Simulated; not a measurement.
# NiSn5F6Tl4, PBEsol: a self-consistent calculation at fixed positions

Program: an electronic-structure code (development build), plane waves with its own PAW datasets. The cell is a stack of two films. It was generated, and needn't be a real material.

## Input

Lengths are in Å, energies in eV and positions fractional. Keys for the starting density, mixing and convergence are left out.

```yaml
crystal:
  lattice:
    - [5.165987, -0.020775, 0.022215]
    - [-0.020157, 4.998906, 0.017068]
    - [0.053888, 0.042675, 12.350676]
  atoms:
    - { symbol: Ni, position: [0.203657, 0.23088, 0.201643] }
    - { symbol: Sn, position: [0.698484, 0.732379, 0.202275] }
    - { symbol: F, position: [0.03374, 0.618289, 0.148093] }
    - { symbol: F, position: [0.851828, 0.045391, 0.267379] }
    - { symbol: F, position: [0.20387, 0.032459, 0.031382] }
    - { symbol: F, position: [0.369087, 0.842068, 0.252733] }
    - { symbol: F, position: [0.559297, 0.428943, 0.136481] }
    - { symbol: F, position: [0.657152, 0.933542, 0.069022] }
    - { symbol: Tl, position: [0.215047, 0.239011, 0.574384] }
    - { symbol: Tl, position: [0.215049, 0.247332, 0.902953] }
    - { symbol: Sn, position: [0.71487, 0.240126, 0.410152] }
    - { symbol: Sn, position: [0.709963, 0.238936, 0.73993] }
    - { symbol: Sn, position: [0.208115, 0.739408, 0.404951] }
    - { symbol: Sn, position: [0.209113, 0.73741, 0.736755] }
    - { symbol: Tl, position: [0.715995, 0.734973, 0.573936] }
    - { symbol: Tl, position: [0.709181, 0.746613, 0.905281] }
kpoints:
  mp_grid: { grid: [4, 4, 2], shift: [0.5, 0.5, 0.0] }
magnetization:
  spin_polarized: false
scf:
  occupations: { method: fermi_dirac }
  lower_state_search: "off"
hamiltonian:
  pseudopotentials: { kind: paw }
  xc: pbesol
basis:
  ecutwfc: 420
```

## Result

- Free energy: -85533.7648 eV per cell, -5345.8603 eV per atom (its zero depends on the PAW datasets)
- Energy extrapolated to zero smearing: -85533.6272 eV per cell
- Valence electrons: 182
- k-points at the start of the run: 16
- Spin: not polarised

Electrons near each atom are the smooth valence density's integral over a sphere (radii in Å: Ni 1.38, Sn 1.40, F 0.96, Tl 1.40). The spheres may overlap, only waves up to 11 Å⁻¹ are summed, and the values aren't ionic charges.

| Atom | Electrons |
|---|---|
| Ni 1 | 17.05 |
| Sn 2 | 13.30 |
| F 3 | 6.72 |
| F 4 | 6.78 |
| F 5 | 6.73 |
| F 6 | 6.80 |
| F 7 | 6.75 |
| F 8 | 6.75 |
| Tl 9 | 11.31 |
| Tl 10 | 11.51 |
| Sn 11 | 12.14 |
| Sn 12 | 12.13 |
| Sn 13 | 12.13 |
| Sn 14 | 12.12 |
| Tl 15 | 11.31 |
| Tl 16 | 11.26 |

Long-wave Fourier components of the smooth valence density, as its integral over the cell times exp(-iG·r), in electrons:

| h k l | d, Å | Re | Im |
|---|---|---|---|
| 0 0 1 | 12.350 | 3.89 | -21.0 |
| 0 0 2 | 6.175 | -22.2 | -13.8 |
| 1 0 0 | 5.166 | -0.60 | -4.24 |
| 0 1 0 | 4.999 | 11.3 | 1.34 |
| 1 0 1 | 4.780 | -4.97 | -2.91 |
| 1 0 -1 | 4.751 | 0.46 | -2.23 |
| 0 1 1 | 4.645 | 5.88 | -5.30 |
| 0 1 -1 | 4.622 | 3.30 | 6.25 |
| 0 0 3 | 4.117 | -21.4 | 8.06 |
| 1 0 2 | 3.979 | -3.43 | 4.34 |
| 1 0 -2 | 3.945 | -0.59 | 0.97 |
| 0 1 2 | 3.898 | 1.80 | 4.46 |
| 0 1 -2 | 3.872 | 1.69 | -3.65 |
| 1 -1 0 | 3.607 | 16.0 | 3.24 |

This state isn't known to be the ground state.
